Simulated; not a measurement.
# B7SiLu4, r2SCAN: a self-consistent calculation at fixed positions

Program: an electronic-structure code (development build), plane waves with its own PAW datasets. The cell is a crystal's, with a point defect. It was generated, and needn't be a real material.

## Input

Lengths are in Å, energies in eV and positions fractional. Keys for the starting density, mixing and convergence are left out.

```yaml
crystal:
  lattice:
    - [6.510997, -0.02024, -0.021135]
    - [-3.273027, 5.706817, 0.022179]
    - [-0.012072, 0.007658, 3.780669]
  atoms:
    - { symbol: B, position: [0.192601, 0.383878, 0.48512] }
    - { symbol: B, position: [0.210883, 0.853046, 0.482878] }
    - { symbol: B, position: [0.609922, 0.296026, 0.517492] }
    - { symbol: Si, position: [0.670434, 0.813882, 0.561366] }
    - { symbol: B, position: [0.381054, 0.20159, 0.470253] }
    - { symbol: B, position: [0.341419, 0.677529, 0.552461] }
    - { symbol: B, position: [0.80946, 0.181165, 0.561126] }
    - { symbol: B, position: [0.832876, 0.677909, 0.48784] }
    - { symbol: Lu, position: [0.000416, 0.981407, 0.949862] }
    - { symbol: Lu, position: [0.968919, 0.481641, 0.975676] }
    - { symbol: Lu, position: [0.503118, 0.997092, 0.004995] }
    - { symbol: Lu, position: [0.513133, 0.498469, 0.980546] }
kpoints:
  mp_grid: { grid: [3, 3, 5], shift: [0.0, 0.0, 0.0] }
magnetization:
  spin_polarized: false
scf:
  occupations: { method: tetrahedron }
  lower_state_search: "off"
hamiltonian:
  pseudopotentials: { kind: paw }
  xc: r2scan
basis:
  ecutwfc: 500
```

## Result

- Free energy: -60711.6856 eV per cell, -5059.3071 eV per atom (its zero depends on the PAW datasets)
- Valence electrons: 125
- k-points at the start of the run: 23
- Spin: not polarised

Electrons near each atom are the smooth valence density's integral over a sphere (radii in Å: B 1.15, Si 1.40, Lu 1.40). The spheres may overlap, only waves up to 11 Å⁻¹ are summed, and the values aren't ionic charges.

| Atom | Electrons |
|---|---|
| B 1 | 2.86 |
| B 2 | 2.91 |
| B 3 | 3.66 |
| Si 4 | 4.90 |
| B 5 | 3.52 |
| B 6 | 3.40 |
| B 7 | 3.02 |
| B 8 | 3.19 |
| Lu 9 | 23.21 |
| Lu 10 | 23.14 |
| Lu 11 | 23.35 |
| Lu 12 | 23.39 |

Long-wave Fourier components of the smooth valence density, as its integral over the cell times exp(-iG·r), in electrons:

| h k l | d, Å | Re | Im |
|---|---|---|---|
| 0 1 0 | 5.697 | -0.32 | 0.70 |
| 1 -1 0 | 5.668 | -0.51 | -5.61 |
| 1 0 0 | 5.638 | -3.22 | 6.62 |
| 0 0 1 | 3.781 | 61.7 | 12.2 |
| 1 -2 0 | 3.289 | -0.41 | -3.79 |
| 1 1 0 | 3.272 | 0.83 | -2.97 |
| 2 -1 0 | 3.255 | 1.22 | -3.17 |
| 1 -1 -1 | 3.156 | -0.03 | -8.59 |
| 0 1 1 | 3.156 | -0.72 | 0.56 |
| 1 0 -1 | 3.145 | 2.11 | -0.58 |
| 0 1 -1 | 3.144 | 0.62 | 0.16 |
| 1 0 1 | 3.135 | -1.48 | 11.8 |
| 1 -1 1 | 3.134 | -0.83 | 1.29 |
| 0 2 0 | 2.848 | 60.0 | 8.71 |

This state isn't known to be the ground state.
